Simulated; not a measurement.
# Al2S4Tl2, PBE: a self-consistent calculation at fixed positions

Program: an electronic-structure code (development build), plane waves with its own PAW datasets. The cell is a slab in vacuum. It was generated, and needn't be a real material.

## Input

Lengths are in Å, energies in eV and positions fractional. Keys for the starting density, mixing and convergence are left out.

```yaml
crystal:
  lattice:
    - [7.591538, 0.0, 0.0]
    - [-0.947393, -3.662886, 0.0]
    - [0.0, 0.0, 16.797645]
  atoms:
    - { symbol: Al, position: [0.972998, 0.170044, 0.074992] }
    - { symbol: Al, position: [0.902962, 0.667594, 0.271796] }
    - { symbol: S, position: [0.762675, 0.586463, 0.128382] }
    - { symbol: S, position: [0.699225, 0.083141, 0.320911] }
    - { symbol: S, position: [0.183251, 0.805045, 0.023123] }
    - { symbol: S, position: [0.104637, 0.273572, 0.2196] }
    - { symbol: Tl, position: [0.459542, 0.951343, 0.175919] }
    - { symbol: Tl, position: [0.353003, 0.391348, 0.373194] }
kpoints:
  mp_grid: { grid: [3, 5, 1], shift: [0.5, 0.5, 0.0] }
magnetization:
  spin_polarized: false
scf:
  occupations: { method: fermi_dirac }
  lower_state_search: "off"
hamiltonian:
  pseudopotentials: { kind: paw }
  xc: pbe
basis:
  ecutwfc: 420
```

## Result

- Free energy: -27574.9400 eV per cell, -3446.8675 eV per atom (its zero depends on the PAW datasets)
- Energy extrapolated to zero smearing: -27574.9126 eV per cell
- Valence electrons: 56
- k-points at the start of the run: 8
- Spin: not polarised

Electrons near each atom are the smooth valence density's integral over a sphere (radii in Å: Al 1.40, S 1.32, Tl 1.40). The spheres may overlap, only waves up to 11 Å⁻¹ are summed, and the values aren't ionic charges.

| Atom | Electrons |
|---|---|
| Al 1 | 1.73 |
| Al 2 | 1.80 |
| S 3 | 5.26 |
| S 4 | 5.21 |
| S 5 | 5.11 |
| S 6 | 5.24 |
| Tl 7 | 11.18 |
| Tl 8 | 11.11 |

Long-wave Fourier components of the smooth valence density, as the integral over the cell of the density times exp(-iG·r), in electrons:

| h k l | d, Å | Re | Im |
|---|---|---|---|
| 0 0 1 | 16.798 | 7.54 | -40.5 |
| 0 0 2 | 8.399 | -11.7 | -3.74 |
| 1 0 0 | 7.350 | -8.92 | -8.12 |
| 1 0 1 | 6.733 | 2.13 | 9.80 |
| 1 0 -1 | 6.733 | 8.35 | -7.73 |
| 0 0 3 | 5.599 | 1.04 | -5.44 |
| 1 0 2 | 5.531 | 10.1 | -6.30 |
| 1 0 -2 | 5.531 | 0.12 | -0.91 |
| 1 0 3 | 4.454 | 0.86 | -0.68 |
| 1 0 -3 | 4.454 | 6.35 | -7.80 |
| 0 0 4 | 4.199 | -9.72 | 3.75 |
| 2 0 0 | 3.675 | -1.76 | 5.45 |
| 1 -1 0 | 3.665 | -1.83 | 2.15 |
| 0 1 0 | 3.663 | 2.22 | -2.81 |

This state isn't known to be the ground state.
